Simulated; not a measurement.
# LiN6B3Eu4, r2SCAN: a self-consistent calculation at fixed positions

Program: an electronic-structure code (development build), plane waves with its own PAW datasets. The cell matches entry 8103448 of the Crystallography Open Database, at 1.041 times its volume per atom.

## Input

Lengths are in Å, energies in eV and positions fractional. Keys for the starting density, mixing and convergence are left out.

```yaml
crystal:
  lattice:
    - [-3.76205958, 3.76205958, 3.76205958]
    - [3.76205958, -3.76205958, 3.76205958]
    - [3.76205958, 3.76205958, -3.76205958]
  atoms:
    - { symbol: Li, position: [0.0, 0.0, 0.0] }
    - { symbol: "N", position: [0.0, 0.316, 0.316] }
    - { symbol: "N", position: [0.316, 0.0, 0.316] }
    - { symbol: "N", position: [0.0, 0.684, 0.684] }
    - { symbol: "N", position: [0.684, 0.0, 0.684] }
    - { symbol: "N", position: [0.316, 0.316, 0.0] }
    - { symbol: "N", position: [0.684, 0.684, 0.0] }
    - { symbol: B, position: [0.0, 0.5, 0.5] }
    - { symbol: B, position: [0.5, 0.0, 0.5] }
    - { symbol: B, position: [0.5, 0.5, 0.0] }
    - { symbol: Eu, position: [0.5, 0.5, 0.5] }
    - { symbol: Eu, position: [0.5, 0.0, 0.0] }
    - { symbol: Eu, position: [0.0, 0.0, 0.5] }
    - { symbol: Eu, position: [0.0, 0.5, 0.0] }
kpoints:
  mp_grid: { grid: [4, 4, 4], shift: [0.5, 0.5, 0.5] }
magnetization:
  spin_polarized: false
scf:
  occupations: { method: fermi_dirac, width: 0.1091 }
  lower_state_search: standard
hamiltonian:
  pseudopotentials: { kind: paw }
  xc: r2scan
basis:
  ecutwfc: 500
```

## Result

- Free energy: -38091.5269 eV per cell, -2720.8234 eV per atom (its zero depends on the PAW datasets)
- Energy extrapolated to zero smearing: -38091.2027 eV per cell
- Valence electrons: 110
- k-points at the start of the run: 32 (the crystal's symmetry wasn't imposed)
- Spin: not polarised

Electrons near each atom are the smooth valence density's integral over a sphere (radii in Å: Li 1.40, N 1.02, B 1.15, Eu 1.40). The spheres may overlap, only waves up to 11 Å⁻¹ are summed, and the values aren't ionic charges.

| Atom | Electrons |
|---|---|
| Li 1 | 2.73 |
| N 2 | 5.03 |
| N 3 | 5.03 |
| N 4 | 5.03 |
| N 5 | 5.03 |
| N 6 | 5.03 |
| N 7 | 5.03 |
| B 8 | 4.10 |
| B 9 | 4.10 |
| B 10 | 4.10 |
| Eu 11 | 14.73 |
| Eu 12 | 14.73 |
| Eu 13 | 14.73 |
| Eu 14 | 14.73 |

Long-wave Fourier components of the smooth valence density, as its integral over the cell times exp(-iG·r), in electrons:

| h k l | d, Å | Re | Im |
|---|---|---|---|
| 0 0 1 | 5.320 | 2.00 | 0.00 |
| 0 1 0 | 5.320 | 2.03 | 0.00 |
| 0 1 -1 | 5.320 | 2.03 | 0.00 |
| 1 0 0 | 5.320 | 2.03 | 0.00 |
| 1 0 -1 | 5.320 | 2.03 | 0.00 |
| 1 -1 0 | 5.320 | 2.00 | 0.00 |
| 1 1 -1 | 3.762 | -28.1 | 0.00 |
| 1 -1 1 | 3.762 | -28.1 | 0.00 |
| 1 -1 -1 | 3.762 | -28.1 | 0.00 |
| 0 1 -2 | 3.072 | -10.1 | 0.00 |
| 1 0 1 | 3.072 | -10.1 | 0.00 |
| 1 1 0 | 3.072 | -10.1 | 0.00 |
| 0 1 1 | 3.072 | -10.1 | 0.00 |
| 0 2 -1 | 3.072 | -10.1 | 0.00 |

This state isn't known to be the ground state.
